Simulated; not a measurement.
# Ir2Ti4O2Br2, r2SCAN: a self-consistent calculation at fixed positions

Program: an electronic-structure code (development build), plane waves with its own PAW datasets. The cell is a stack of two films. It was generated, and needn't be a real material.

## Input

Lengths are in Å, energies in eV and positions fractional. Keys for the starting density, mixing and convergence are left out.

```yaml
crystal:
  lattice:
    - [3.309218, -0.01515, 0.025687]
    - [-0.014472, 3.210271, -0.012412]
    - [0.126183, -0.063826, 16.637799]
  atoms:
    - { symbol: Ir, position: [0.406907, 0.539874, 0.039185] }
    - { symbol: Ir, position: [0.3652, 0.49111, 0.213501] }
    - { symbol: Ti, position: [0.856882, 0.997341, 0.126762] }
    - { symbol: Ti, position: [0.89761, 0.990081, 0.289701] }
    - { symbol: Ti, position: [0.346772, 0.75471, 0.720421] }
    - { symbol: Ti, position: [0.870329, 0.238874, 0.583726] }
    - { symbol: O, position: [0.376235, 0.248442, 0.61558] }
    - { symbol: O, position: [0.849734, 0.764163, 0.688283] }
    - { symbol: Br, position: [0.37524, 0.194979, 0.859307] }
    - { symbol: Br, position: [0.856676, 0.759604, 0.443544] }
kpoints:
  mp_grid: { grid: [5, 6, 1], shift: [0.5, 0.0, 0.0] }
magnetization:
  spin_polarized: false
scf:
  occupations: { method: methfessel_paxton, width: 0.12 }
  lower_state_search: "off"
hamiltonian:
  pseudopotentials: { kind: paw }
  xc: r2scan
basis:
  ecutwfc: 500
```

## Result

- Free energy: -40643.6917 eV per cell, -4064.3692 eV per atom (its zero depends on the PAW datasets)
- Energy extrapolated to zero smearing: -40643.6898 eV per cell
- Valence electrons: 108
- k-points at the start of the run: 16
- Spin: not polarised

Electrons near each atom are the smooth valence density's integral over a sphere (radii in Å: Ir 1.40, Ti 1.40, O 0.95, Br 1.40). The spheres may overlap, only waves up to 11 Å⁻¹ are summed, and the values aren't ionic charges.

| Atom | Electrons |
|---|---|
| Ir 1 | 15.76 |
| Ir 2 | 16.17 |
| Ti 3 | 11.05 |
| Ti 4 | 10.96 |
| Ti 5 | 12.03 |
| Ti 6 | 12.07 |
| O 7 | 5.98 |
| O 8 | 5.97 |
| Br 9 | 6.09 |
| Br 10 | 6.18 |

Long-wave Fourier components of the smooth valence density, as its integral over the cell times exp(-iG·r), in electrons:

| h k l | d, Å | Re | Im |
|---|---|---|---|
| 0 0 1 | 16.636 | 4.25 | -10.3 |
| 0 0 2 | 8.318 | -15.0 | -33.4 |
| 0 0 3 | 5.545 | 7.02 | 3.66 |
| 0 0 4 | 4.159 | 4.37 | -2.70 |
| 0 0 5 | 3.327 | 0.89 | -14.1 |
| 1 0 0 | 3.309 | -5.17 | -3.32 |
| 1 0 1 | 3.255 | -9.89 | -15.0 |
| 1 0 -1 | 3.236 | -18.1 | -6.82 |
| 0 1 0 | 3.210 | -3.12 | 2.85 |
| 0 1 -1 | 3.156 | -8.14 | 2.57 |
| 0 1 1 | 3.147 | -9.60 | 6.02 |
| 1 0 2 | 3.091 | -0.57 | 8.39 |
| 1 0 -2 | 3.058 | -0.75 | 2.60 |
| 0 1 -2 | 3.002 | -3.02 | -14.3 |

This state isn't known to be the ground state.
